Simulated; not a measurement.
# Lu2Si2Au2, r2SCANh: a self-consistent calculation at fixed positions

Program: an electronic-structure code (development build), plane waves with its own PAW datasets. The cell is strained, with displaced atoms. It was generated, and needn't be a real material.

## Input

Lengths are in Å, energies in eV and positions fractional. Keys for the starting density, mixing and convergence are left out.

```yaml
crystal:
  lattice:
    - [2.120062, 3.726314, 0.08326]
    - [-2.070612, 3.697765, -0.011529]
    - [0.158856, 0.069405, 7.295982]
  atoms:
    - { symbol: Lu, position: [0.020013, 0.003769, 0.998588] }
    - { symbol: Lu, position: [0.957049, 0.048017, 0.489965] }
    - { symbol: Si, position: [0.331468, 0.325793, 0.296304] }
    - { symbol: Si, position: [0.320447, 0.277913, 0.684368] }
    - { symbol: Au, position: [0.607827, 0.746562, 0.201877] }
    - { symbol: Au, position: [0.700426, 0.611893, 0.792187] }
kpoints:
  mp_grid: { grid: [3, 3, 2], shift: [0, 0, 0] }
magnetization:
  spin_polarized: false
scf:
  occupations: { method: cold, width: 0.0169 }
hamiltonian:
  pseudopotentials: { kind: paw }
  xc: r2scanh
basis:
  ecutwfc: 500
```

## Result

The hybrid ran on the mesh above. Its free energy and density were then corrected to a 5×5×3 mesh, by adding the change that an r2SCAN run showed between the two meshes.

- Free energy: -57089.9161 eV per cell, -9514.9860 eV per atom (its zero depends on the PAW datasets)
- Valence electrons: 96
- k-points at the start of the run: 10
- Spin: not polarised

Electrons near each atom are the smooth valence density's integral over a sphere (radii in Å: Lu 1.40, Si 1.40, Au 1.40). The spheres may overlap, only waves up to 11 Å⁻¹ are summed, and the values aren't ionic charges.

| Atom | Electrons |
|---|---|
| Lu 1 | 22.95 |
| Lu 2 | 23.00 |
| Si 3 | 3.75 |
| Si 4 | 3.57 |
| Au 5 | 18.27 |
| Au 6 | 18.18 |

Long-wave Fourier components of the smooth valence density, as the integral over the cell of the density times exp(-iG·r), in electrons:

| h k l | d, Å | Re | Im |
|---|---|---|---|
| 0 0 1 | 7.290 | 7.52 | -1.19 |
| 1 1 0 | 3.711 | 22.0 | -24.6 |
| 1 0 0 | 3.667 | 20.8 | 21.2 |
| 0 0 2 | 3.645 | 12.4 | 1.58 |
| 0 1 0 | 3.627 | 25.4 | 13.0 |
| 1 0 1 | 3.341 | -6.84 | 4.26 |
| 1 1 1 | 3.333 | -0.93 | -7.51 |
| 0 1 -1 | 3.286 | -5.45 | 21.4 |
| 1 1 -1 | 3.283 | -5.13 | -10.3 |
| 1 0 -1 | 3.215 | 0.80 | -5.48 |
| 0 1 1 | 3.210 | 2.41 | 2.12 |
| 1 0 2 | 2.649 | 38.8 | -5.41 |
| 1 1 2 | 2.625 | 40.6 | 15.3 |
| 0 1 -2 | 2.609 | 34.8 | -16.3 |

This state isn't known to be the ground state.
